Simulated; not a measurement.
# Co2V4O8, PBE +U: a self-consistent calculation at fixed positions

Program: an electronic-structure code (development build), plane waves with its own PAW datasets. The cell is a known structure type with other elements put in, at an estimated volume. It was generated, and needn't be a real material.

## Input

Lengths are in Å, energies in eV and positions fractional. Keys for the starting density, mixing and convergence are left out.

```yaml
crystal:
  lattice:
    - [0.0, 4.17125479, 4.17125479]
    - [4.17125479, 0.0, 4.17125479]
    - [4.17125479, 4.17125479, 0.0]
  atoms:
    - { symbol: Co, position: [0.125, 0.125, 0.125], spin: 3.0 }
    - { symbol: Co, position: [0.875, 0.875, 0.875], spin: 3.0 }
    - { symbol: V, position: [0.5, 0.5, 0.5], spin: 2.0 }
    - { symbol: V, position: [0.0, 0.5, 0.5], spin: -2.0 }
    - { symbol: V, position: [0.5, 0.5, 0.0], spin: -2.0 }
    - { symbol: V, position: [0.5, 0.0, 0.5], spin: -2.0 }
    - { symbol: O, position: [0.2622, 0.2622, 0.2622] }
    - { symbol: O, position: [0.2866, 0.7378, 0.7378] }
    - { symbol: O, position: [0.2622, 0.2622, 0.7134] }
    - { symbol: O, position: [0.7378, 0.2866, 0.7378] }
    - { symbol: O, position: [0.7134, 0.2622, 0.2622] }
    - { symbol: O, position: [0.7378, 0.7378, 0.7378] }
    - { symbol: O, position: [0.2622, 0.7134, 0.2622] }
    - { symbol: O, position: [0.7378, 0.7378, 0.2866] }
kpoints:
  mp_grid: { grid: [4, 4, 4], shift: [0.0, 0.0, 0.0] }
magnetization:
  spin_polarized: true
scf:
  occupations: { method: fermi_dirac, width: 0.1212 }
hamiltonian:
  pseudopotentials: { kind: paw }
  xc: pbe
  hubbard:
    projectors: atomic
    sites:
      - { species: Co, l: d, u: 7.52, j: 0.88 }
      - { species: V, l: d, u: 6.27, j: 0.68 }
basis:
  ecutwfc: 420
```

## Result

- Free energy: -26426.6316 eV per cell, -1887.6165 eV per atom (its zero depends on the PAW datasets)
- Energy extrapolated to zero smearing: -26426.6316 eV per cell
- Valence electrons: 134
- k-points at the start of the run: 36 (the crystal's symmetry wasn't imposed)
- Spin: collinear
- Total spin moment of the cell: about 2.0 μB

Electrons near each atom are the smooth valence density's integral over a sphere (radii in Å: Co 1.39, V 1.40, O 0.95). The spheres may overlap, only waves up to 11 Å⁻¹ are summed, and the values aren't ionic charges. The spin moments are the program's own, from other spheres that don't overlap.

| Atom | Electrons | Spin moment, μB |
|---|---|---|
| Co 1 | 16.56 | 2.53 |
| Co 2 | 16.56 | 2.53 |
| V 3 | 13.00 | 1.50 |
| V 4 | 13.00 | -1.49 |
| V 5 | 13.00 | -1.49 |
| V 6 | 13.00 | -1.49 |
| O 7 | 5.83 | 0.03 |
| O 8 | 5.83 | 0.02 |
| O 9 | 5.83 | 0.01 |
| O 10 | 5.83 | 0.02 |
| O 11 | 5.83 | 0.02 |
| O 12 | 5.83 | 0.03 |
| O 13 | 5.83 | 0.02 |
| O 14 | 5.83 | 0.01 |

Long-wave Fourier components of the smooth valence density, as its integral over the cell times exp(-iG·r), in electrons:

| h k l | d, Å | Re | Im |
|---|---|---|---|
| 0 0 1 | 4.817 | -5.28 | 0.00 |
| 0 1 0 | 4.817 | -5.32 | 0.00 |
| 1 0 0 | 4.817 | -5.26 | 0.00 |
| 1 1 1 | 4.817 | 5.25 | 0.00 |
| 0 1 1 | 4.171 | 0.08 | 0.00 |
| 1 0 1 | 4.171 | 0.02 | 0.00 |
| 1 1 0 | 4.171 | 0.05 | 0.00 |
| 0 1 -1 | 2.950 | 25.4 | 0.00 |
| 1 0 -1 | 2.950 | 25.5 | 0.00 |
| 1 1 2 | 2.950 | -25.6 | 0.00 |
| 1 2 1 | 2.950 | -25.5 | 0.00 |
| 1 -1 0 | 2.950 | 25.5 | 0.00 |
| 2 1 1 | 2.950 | -25.5 | 0.00 |
| 1 1 -1 | 2.515 | 29.3 | 0.00 |

This state isn't known to be the ground state.
